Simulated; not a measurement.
# Zn2Te2N4H8, a composed functional: a self-consistent calculation at fixed positions

Program: an electronic-structure code (development build), plane waves with its own PAW datasets. The cell is strained, with displaced atoms. It was generated, and needn't be a real material.

## Input

Lengths are in Å, energies in eV and positions fractional. Keys for the starting density, mixing and convergence are left out.

```yaml
crystal:
  lattice:
    - [4.369576, -0.030686, -0.147562]
    - [-0.050189, 6.616801, -0.02164]
    - [-1.425096, -0.014371, 7.377893]
  atoms:
    - { symbol: Zn, position: [0.772902, 0.947273, 0.561792] }
    - { symbol: Zn, position: [0.222751, 0.462712, 0.450088] }
    - { symbol: Te, position: [0.803248, 0.323617, 0.638513] }
    - { symbol: Te, position: [0.252024, 0.816864, 0.37088] }
    - { symbol: "N", position: [0.847202, 0.845566, 0.816575] }
    - { symbol: "N", position: [0.173922, 0.351267, 0.180963] }
    - { symbol: H, position: [0.795748, 0.667926, 0.808191] }
    - { symbol: H, position: [0.217061, 0.195621, 0.201634] }
    - { symbol: H, position: [0.029435, 0.858088, 0.871627] }
    - { symbol: H, position: [0.947782, 0.358711, 0.129386] }
    - { symbol: "N", position: [0.620867, 0.908872, 0.929877] }
    - { symbol: "N", position: [0.371803, 0.395535, 0.063557] }
    - { symbol: H, position: [0.616, 0.05006, 0.924879] }
    - { symbol: H, position: [0.409027, 0.528135, 0.071246] }
    - { symbol: H, position: [0.740103, 0.881855, 0.049886] }
    - { symbol: H, position: [0.235795, 0.369346, 0.942038] }
kpoints:
  mp_grid: { grid: [4, 3, 3], shift: [0.5, 0.0, 0.5] }
magnetization:
  spin_polarized: false
scf:
  occupations: { method: fermi_dirac }
  lower_state_search: "off"
hamiltonian:
  pseudopotentials: { kind: paw }
  xc:
    exchange: { pbe: { weight: 1.0, kappa: 0.494, mu: 0.2766 } }
    correlation: { pbe: { weight: 1.0, beta: 0.0545 } }
basis:
  ecutwfc: 420
```

## Result

- Free energy: -22384.8181 eV per cell, -1399.0511 eV per atom (its zero depends on the PAW datasets)
- Energy extrapolated to zero smearing: -22384.8181 eV per cell
- Valence electrons: 84
- k-points at the start of the run: 18
- Spin: not polarised

Electrons near each atom are the smooth valence density's integral over a sphere (radii in Å: Zn 1.40, Te 1.40, N 1.02, H 0.66). The spheres may overlap, only waves up to 11 Å⁻¹ are summed, and the values aren't ionic charges.

| Atom | Electrons |
|---|---|
| Zn 1 | 11.44 |
| Zn 2 | 11.37 |
| Te 3 | 14.20 |
| Te 4 | 14.25 |
| N 5 | 5.50 |
| N 6 | 5.61 |
| H 7 | 0.70 |
| H 8 | 0.90 |
| H 9 | 1.45 |
| H 10 | 1.03 |
| N 11 | 5.52 |
| N 12 | 5.73 |
| H 13 | 1.14 |
| H 14 | 1.25 |
| H 15 | 1.10 |
| H 16 | 1.04 |

Long-wave Fourier components of the smooth valence density, as its integral over the cell times exp(-iG·r), in electrons:

| h k l | d, Å | Re | Im |
|---|---|---|---|
| 0 0 1 | 7.325 | -22.8 | 1.60 |
| 0 1 0 | 6.616 | -0.86 | 0.84 |
| 0 1 -1 | 4.927 | -4.64 | -8.31 |
| 0 1 1 | 4.893 | 5.84 | 4.47 |
| 1 0 0 | 4.262 | 5.76 | -0.93 |
| 1 0 -1 | 4.102 | 24.3 | -2.50 |
| 0 0 2 | 3.663 | 12.6 | -0.61 |
| 1 -1 0 | 3.609 | -6.20 | 20.2 |
| 1 1 0 | 3.558 | 2.17 | 14.7 |
| 1 -1 -1 | 3.504 | 14.3 | -6.42 |
| 1 1 -1 | 3.469 | -11.5 | -0.81 |
| 1 0 1 | 3.372 | -37.6 | 3.93 |
| 0 2 0 | 3.308 | 1.95 | 40.0 |
| 0 1 -2 | 3.214 | 22.6 | -4.90 |

This state isn't known to be the ground state.
